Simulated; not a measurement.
# Rb4Cu4O10, PBE +U: a self-consistent calculation at fixed positions

Program: an electronic-structure code (development build), plane waves with its own PAW datasets. The cell is a known structure type with other elements put in, at an estimated volume. It was generated, and needn't be a real material.

## Input

Lengths are in Å, energies in eV and positions fractional. Keys for the starting density, mixing and convergence are left out.

```yaml
crystal:
  lattice:
    - [0.0, 3.75501689, 0.0]
    - [5.56566018, -1.87750795, 0.0]
    - [2.45780537, 0.0, -13.5137206]
  atoms:
    - { symbol: Rb, position: [0.59851, 0.19702, 0.07594] }
    - { symbol: Rb, position: [0.59851, 0.19702, 0.57594] }
    - { symbol: Rb, position: [0.40149, 0.80298, 0.42406] }
    - { symbol: Rb, position: [0.40149, 0.80298, 0.92406] }
    - { symbol: Cu, position: [0.85249, 0.70498, 0.205755] }
    - { symbol: Cu, position: [0.85249, 0.70498, 0.705755] }
    - { symbol: Cu, position: [0.14751, 0.29502, 0.294245] }
    - { symbol: Cu, position: [0.14751, 0.29502, 0.794245] }
    - { symbol: O, position: [0.678, 0.356, 0.26015] }
    - { symbol: O, position: [0.678, 0.356, 0.76015] }
    - { symbol: O, position: [0.322, 0.644, 0.23985] }
    - { symbol: O, position: [0.322, 0.644, 0.73985] }
    - { symbol: O, position: [0.0, 0.0, 0.25] }
    - { symbol: O, position: [0.0, 0.0, 0.75] }
    - { symbol: O, position: [0.8762, 0.7524, 0.08165] }
    - { symbol: O, position: [0.8762, 0.7524, 0.58165] }
    - { symbol: O, position: [0.1238, 0.2476, 0.41835] }
    - { symbol: O, position: [0.1238, 0.2476, 0.91835] }
kpoints:
  mp_grid: { grid: [5, 4, 2], shift: [0.0, 0.5, 0.5] }
magnetization:
  spin_polarized: true
scf:
  occupations: { method: fermi_dirac }
hamiltonian:
  pseudopotentials: { kind: paw }
  xc: pbe
  hubbard:
    projectors: all-electron-ortho-atomic
    sites: [{ species: Cu, l: d, u_eff: 5.9 }, { species: O, l: p, u_eff: 2.0 }]
basis:
  ecutwfc: 420
```

## Result

- Free energy: -45212.2403 eV per cell, -2511.7911 eV per atom (its zero depends on the PAW datasets)
- Energy extrapolated to zero smearing: -45212.1203 eV per cell
- Valence electrons: 172
- k-points at the start of the run: 20
- Spin: collinear
- Total spin moment of the cell: about 9.6 μB

Electrons near each atom are the smooth valence density's integral over a sphere (radii in Å: Rb 1.40, Cu 1.40, O 0.95). The spheres may overlap, only waves up to 11 Å⁻¹ are summed, and the values aren't ionic charges. The spin moments are the program's own, from other spheres that don't overlap.

| Atom | Electrons | Spin moment, μB |
|---|---|---|
| Rb 1 | 7.50 | 0.01 |
| Rb 2 | 7.50 | 0.01 |
| Rb 3 | 7.50 | 0.01 |
| Rb 4 | 7.50 | 0.01 |
| Cu 5 | 20.06 | 0.66 |
| Cu 6 | 20.06 | 0.66 |
| Cu 7 | 20.06 | 0.66 |
| Cu 8 | 20.06 | 0.66 |
| O 9 | 5.57 | 0.48 |
| O 10 | 5.57 | 0.48 |
| O 11 | 5.57 | 0.48 |
| O 12 | 5.57 | 0.48 |
| O 13 | 5.56 | 0.52 |
| O 14 | 5.56 | 0.52 |
| O 15 | 5.57 | 0.68 |
| O 16 | 5.57 | 0.68 |
| O 17 | 5.57 | 0.68 |
| O 18 | 5.57 | 0.68 |

Long-wave Fourier components of the smooth valence density, as its integral over the cell times exp(-iG·r), in electrons:

| h k l | d, Å | Re | Im |
|---|---|---|---|
| 0 0 2 | 6.757 | -65.4 | 0.00 |
| 0 1 0 | 5.476 | -12.4 | 0.00 |
| 0 1 2 | 4.684 | 58.2 | 0.00 |
| 0 1 -2 | 3.925 | -13.2 | 0.00 |
| 1 0 0 | 3.552 | 35.6 | 0.00 |
| 1 -1 0 | 3.552 | 35.4 | 0.00 |
| 0 0 4 | 3.378 | 39.6 | 0.00 |
| 1 0 2 | 3.222 | 9.81 | 0.00 |
| 1 -1 -2 | 3.222 | 9.56 | 0.00 |
| 0 1 4 | 3.137 | -64.2 | 0.00 |
| 1 0 -2 | 3.071 | -73.8 | 0.00 |
| 1 -1 2 | 3.071 | -73.7 | 0.00 |
| 0 2 0 | 2.738 | -70.5 | 0.00 |
| 0 2 2 | 2.712 | -4.98 | 0.00 |

This state isn't known to be the ground state.
